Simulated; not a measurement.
# Tb2S4Li2, PBE: a self-consistent calculation at fixed positions

Program: an electronic-structure code (development build), plane waves with its own PAW datasets. The cell is a known structure type with other elements put in, at an estimated volume. It was generated, and needn't be a real material.

## Input

Lengths are in Å, energies in eV and positions fractional. Keys for the starting density, mixing and convergence are left out.

```yaml
crystal:
  lattice:
    - [1.89238681, 3.27770931, 0.0]
    - [-3.78477361, 6.55541861, 0.0]
    - [0.0, -2.1851369, 6.3287291]
  atoms:
    - { symbol: Tb, position: [0.0, 0.0, 0.0] }
    - { symbol: Tb, position: [0.0, 0.5, 0.0] }
    - { symbol: S, position: [0.25749, 0.128745, 0.77247] }
    - { symbol: S, position: [0.25749, 0.628745, 0.77247] }
    - { symbol: S, position: [0.74251, 0.371255, 0.22753] }
    - { symbol: S, position: [0.74251, 0.871255, 0.22753] }
    - { symbol: Li, position: [0.5, 0.25, 0.5] }
    - { symbol: Li, position: [0.5, 0.75, 0.5] }
kpoints:
  mp_grid: { grid: [6, 3, 3], shift: [0.5, 0.5, 0.5] }
magnetization:
  spin_polarized: true
scf:
  occupations: { method: fermi_dirac }
hamiltonian:
  pseudopotentials: { kind: paw }
  xc: pbe
basis:
  ecutwfc: 420
```

## Result

- Free energy: -23919.0756 eV per cell, -2989.8845 eV per atom (its zero depends on the PAW datasets)
- Energy extrapolated to zero smearing: -23918.9649 eV per cell
- Valence electrons: 68
- k-points at the start of the run: 27 (the crystal's symmetry wasn't imposed)
- Spin: collinear
- Total spin moment of the cell: about 0.0 μB

Electrons near each atom are the smooth valence density's integral over a sphere (radii in Å: Tb 1.40, S 1.32, Li 1.40). The spheres may overlap, only waves up to 11 Å⁻¹ are summed, and the values aren't ionic charges. The spin moments are the program's own, from other spheres that don't overlap.

| Atom | Electrons | Spin moment, μB |
|---|---|---|
| Tb 1 | 16.96 | -5.83 |
| Tb 2 | 16.96 | 5.83 |
| S 3 | 5.50 | -0.01 |
| S 4 | 5.50 | 0.01 |
| S 5 | 5.50 | 0.01 |
| S 6 | 5.50 | -0.01 |
| Li 7 | 2.46 | 0.00 |
| Li 8 | 2.46 | 0.00 |

Long-wave Fourier components of the smooth valence density, as its integral over the cell times exp(-iG·r), in electrons:

| h k l | d, Å | Re | Im |
|---|---|---|---|
| 0 0 1 | 6.329 | 30.8 | 0.00 |
| 1 0 0 | 3.230 | 20.0 | 0.00 |
| 0 2 0 | 3.230 | 20.0 | 0.00 |
| 1 2 -1 | 3.230 | 20.0 | 0.00 |
| 0 0 2 | 3.164 | 16.5 | 0.00 |
| 1 2 0 | 3.098 | 16.0 | 0.00 |
| 1 0 -1 | 3.098 | 16.0 | 0.00 |
| 0 2 -1 | 3.098 | 16.0 | 0.00 |
| 1 0 1 | 2.697 | 33.1 | 0.00 |
| 0 2 1 | 2.697 | 33.1 | 0.00 |
| 1 2 -2 | 2.697 | 33.1 | 0.00 |
| 1 2 1 | 2.481 | 14.5 | 0.00 |
| 1 0 -2 | 2.481 | 14.5 | 0.00 |
| 0 2 -2 | 2.481 | 14.5 | 0.00 |

This state isn't known to be the ground state. An open f shell has many self-consistent states, and a run often ends in a higher one.
